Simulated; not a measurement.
# S2LiTi, a composed functional: a self-consistent calculation at fixed positions

Program: an electronic-structure code (development build), plane waves with its own PAW datasets. The cell is a known structure type with other elements put in, at an estimated volume. It was generated, and needn't be a real material.

## Input

Lengths are in Å, energies in eV and positions fractional. Keys for the starting density, mixing and convergence are left out.

```yaml
crystal:
  lattice:
    - [3.35567528, 0.0, 0.0]
    - [-1.67783813, 2.90610485, 0.0]
    - [0.0, 0.0, 6.09338596]
  atoms:
    - { symbol: S, position: [0.3333, 0.6667, 0.235] }
    - { symbol: S, position: [0.6667, 0.3333, 0.765] }
    - { symbol: Li, position: [0.0, 0.0, 0.5] }
    - { symbol: Ti, position: [0.0, 0.0, 0.0] }
kpoints:
  mp_grid: { grid: [6, 6, 3], shift: [0.0, 0.0, 0.0] }
magnetization:
  spin_polarized: false
scf:
  occupations: { method: cold, width: 0.1535 }
  lower_state_search: "off"
hamiltonian:
  pseudopotentials: { kind: paw }
  xc: { exchange: rpbe, correlation: pbe }
basis:
  ecutwfc: 420
```

## Result

- Free energy: -4525.9534 eV per cell, -1131.4884 eV per atom (its zero depends on the PAW datasets)
- Energy extrapolated to zero smearing: -4525.9512 eV per cell
- Valence electrons: 27
- k-points at the start of the run: 34
- Spin: not polarised

Electrons near each atom are the smooth valence density's integral over a sphere (radii in Å: S 1.32, Li 1.40, Ti 1.40). The spheres may overlap, only waves up to 11 Å⁻¹ are summed, and the values aren't ionic charges.

| Atom | Electrons |
|---|---|
| S 1 | 5.56 |
| S 2 | 5.56 |
| Li 3 | 2.93 |
| Ti 4 | 11.24 |

Long-wave Fourier components of the smooth valence density, as its integral over the cell times exp(-iG·r), in electrons:

| h k l | d, Å | Re | Im |
|---|---|---|---|
| 0 0 1 | 6.093 | 8.76 | 0.00 |
| 0 0 2 | 3.047 | 3.78 | 0.00 |
| 1 0 0 | 2.906 | 6.42 | 0.00 |
| 0 1 0 | 2.906 | 6.42 | 0.00 |
| 1 -1 0 | 2.906 | 6.42 | 0.00 |
| 1 0 1 | 2.623 | 1.05 | 0.00 |
| 1 0 -1 | 2.623 | 8.08 | 0.00 |
| 0 1 1 | 2.623 | 8.08 | 0.00 |
| 0 1 -1 | 2.623 | 1.05 | 0.00 |
| 1 -1 1 | 2.623 | 8.08 | 0.00 |
| 1 -1 -1 | 2.623 | 1.05 | 0.00 |
| 1 0 2 | 2.103 | 7.25 | 0.00 |
| 1 0 -2 | 2.103 | 7.97 | 0.00 |
| 0 1 2 | 2.103 | 7.97 | 0.00 |

This state isn't known to be the ground state.
